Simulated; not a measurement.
# YbCu2Ga2, r2SCAN +U: a self-consistent calculation at fixed positions

Program: an electronic-structure code (development build), plane waves with its own PAW datasets. The cell is a known structure type with other elements put in, at an estimated volume. It was generated, and needn't be a real material.

## Input

Lengths are in Å, energies in eV and positions fractional. Keys for the starting density, mixing and convergence are left out.

```yaml
crystal:
  lattice:
    - [0.0, 3.97255906, 0.0]
    - [3.97255906, 0.0, 0.0]
    - [1.98627953, 1.98627953, -5.22477876]
  atoms:
    - { symbol: Yb, position: [0.0, 0.0, 0.0] }
    - { symbol: Cu, position: [0.75, 0.25, 0.5] }
    - { symbol: Cu, position: [0.25, 0.75, 0.5] }
    - { symbol: Ga, position: [0.375, 0.375, 0.25] }
    - { symbol: Ga, position: [0.625, 0.625, 0.75] }
kpoints:
  mp_grid: { grid: [5, 5, 4], shift: [0.0, 0.0, 0.0] }
magnetization:
  spin_polarized: true
scf:
  occupations: { method: fermi_dirac, width: 0.1202 }
hamiltonian:
  pseudopotentials: { kind: paw }
  xc: r2scan
  hubbard:
    projectors: all-electron-ortho-atomic
    sites:
      - { species: Cu, l: d, u_eff: 2.35 }
      - { species: Yb, l: f, u_eff: 6.24 }
basis:
  ecutwfc: 500
```

## Result

- Free energy: -34649.5383 eV per cell, -6929.9077 eV per atom (its zero depends on the PAW datasets)
- Energy extrapolated to zero smearing: -34649.4961 eV per cell
- Valence electrons: 88
- k-points at the start of the run: 33
- Spin: collinear, with every site's spin moment under 0.01 μB

Electrons near each atom are the smooth valence density's integral over a sphere (radii in Å: Yb 1.40, Cu 1.40, Ga 1.40). The spheres may overlap, only waves up to 11 Å⁻¹ are summed, and the values aren't ionic charges.

| Atom | Electrons |
|---|---|
| Yb 1 | 22.06 |
| Cu 2 | 18.77 |
| Cu 3 | 18.77 |
| Ga 4 | 12.34 |
| Ga 5 | 12.34 |

Long-wave Fourier components of the smooth valence density, as its integral over the cell times exp(-iG·r), in electrons:

| h k l | d, Å | Re | Im |
|---|---|---|---|
| 0 0 1 | 5.225 | -13.8 | 0.00 |
| 0 1 0 | 3.713 | 4.14 | 0.00 |
| 0 1 1 | 3.713 | 4.13 | 0.00 |
| 1 0 0 | 3.713 | 4.14 | 0.00 |
| 1 0 1 | 3.713 | 4.13 | 0.00 |
| 1 1 1 | 2.809 | 5.07 | 0.00 |
| 1 -1 0 | 2.809 | 5.07 | 0.00 |
| 0 1 2 | 2.619 | 27.0 | 0.00 |
| 0 1 -1 | 2.619 | 27.0 | 0.00 |
| 1 0 2 | 2.619 | 27.0 | 0.00 |
| 1 0 -1 | 2.619 | 27.0 | 0.00 |
| 0 0 2 | 2.612 | 25.5 | 0.00 |
| 1 1 0 | 2.474 | 40.9 | 0.00 |
| 1 1 2 | 2.474 | 40.9 | 0.00 |

This state isn't known to be the ground state.
